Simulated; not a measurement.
# Ga4Cl4Te4, r2SCAN: a self-consistent calculation at fixed positions

Program: an electronic-structure code (development build), plane waves with its own PAW datasets. The cell is strained, with displaced atoms. It was generated, and needn't be a real material.

## Input

Lengths are in Å, energies in eV and positions fractional. Keys for the starting density, mixing and convergence are left out.

```yaml
crystal:
  lattice:
    - [5.79731, 0.050325, -0.028524]
    - [0.124402, 14.35127, 0.025665]
    - [-0.019896, 0.007242, 4.04117]
  atoms:
    - { symbol: Ga, position: [0.030164, 0.311693, 0.003298] }
    - { symbol: Ga, position: [0.981867, 0.691549, 0.004499] }
    - { symbol: Ga, position: [0.528542, 0.186545, 0.472688] }
    - { symbol: Ga, position: [0.491087, 0.821878, 0.512101] }
    - { symbol: Cl, position: [0.267192, 0.426, 0.00719] }
    - { symbol: Cl, position: [0.727702, 0.564877, 0.008579] }
    - { symbol: Cl, position: [0.768283, 0.072627, 0.509226] }
    - { symbol: Cl, position: [0.243877, 0.933548, 0.472997] }
    - { symbol: Te, position: [0.250401, 0.153797, 0.987386] }
    - { symbol: Te, position: [0.747574, 0.838388, 0.005771] }
    - { symbol: Te, position: [0.733854, 0.336429, 0.473601] }
    - { symbol: Te, position: [0.246776, 0.654488, 0.494136] }
kpoints:
  mp_grid: { grid: [3, 2, 5], shift: [0.0, 0.5, 0.5] }
magnetization:
  spin_polarized: false
scf:
  occupations: { method: fermi_dirac, width: 0.0148 }
  lower_state_search: "off"
hamiltonian:
  pseudopotentials: { kind: paw }
  xc: r2scan
basis:
  ecutwfc: 500
```

## Result

- Free energy: -47484.0969 eV per cell, -3957.0081 eV per atom (its zero depends on the PAW datasets)
- Energy extrapolated to zero smearing: -47484.0969 eV per cell
- Valence electrons: 144
- k-points at the start of the run: 15
- Spin: not polarised

Electrons near each atom are the smooth valence density's integral over a sphere (radii in Å: Ga 1.40, Cl 1.28, Te 1.40). The spheres may overlap, only waves up to 11 Å⁻¹ are summed, and the values aren't ionic charges.

| Atom | Electrons |
|---|---|
| Ga 1 | 12.17 |
| Ga 2 | 12.13 |
| Ga 3 | 12.31 |
| Ga 4 | 12.25 |
| Cl 5 | 6.25 |
| Cl 6 | 6.19 |
| Cl 7 | 6.28 |
| Cl 8 | 6.27 |
| Te 9 | 14.20 |
| Te 10 | 14.29 |
| Te 11 | 14.20 |
| Te 12 | 14.13 |

Long-wave Fourier components of the smooth valence density, as its integral over the cell times exp(-iG·r), in electrons:

| h k l | d, Å | Re | Im |
|---|---|---|---|
| 0 1 0 | 14.350 | 1.29 | -0.86 |
| 0 2 0 | 7.175 | -40.2 | 0.01 |
| 1 0 0 | 5.796 | -1.96 | 0.47 |
| 1 1 0 | 5.407 | -15.5 | 1.97 |
| 1 -1 0 | 5.342 | -14.2 | -0.61 |
| 0 3 0 | 4.783 | -1.01 | 0.98 |
| 1 2 0 | 4.548 | -26.0 | -4.93 |
| 1 -2 0 | 4.471 | 23.5 | -0.28 |
| 0 0 1 | 4.041 | 0.38 | -4.33 |
| 0 1 1 | 3.893 | -9.88 | 1.98 |
| 0 1 -1 | 3.886 | -5.97 | -0.59 |
| 1 3 0 | 3.721 | 36.3 | -5.47 |
| 1 -3 0 | 3.658 | 36.2 | -0.70 |
| 0 4 0 | 3.587 | -32.8 | -2.85 |

This state isn't known to be the ground state.
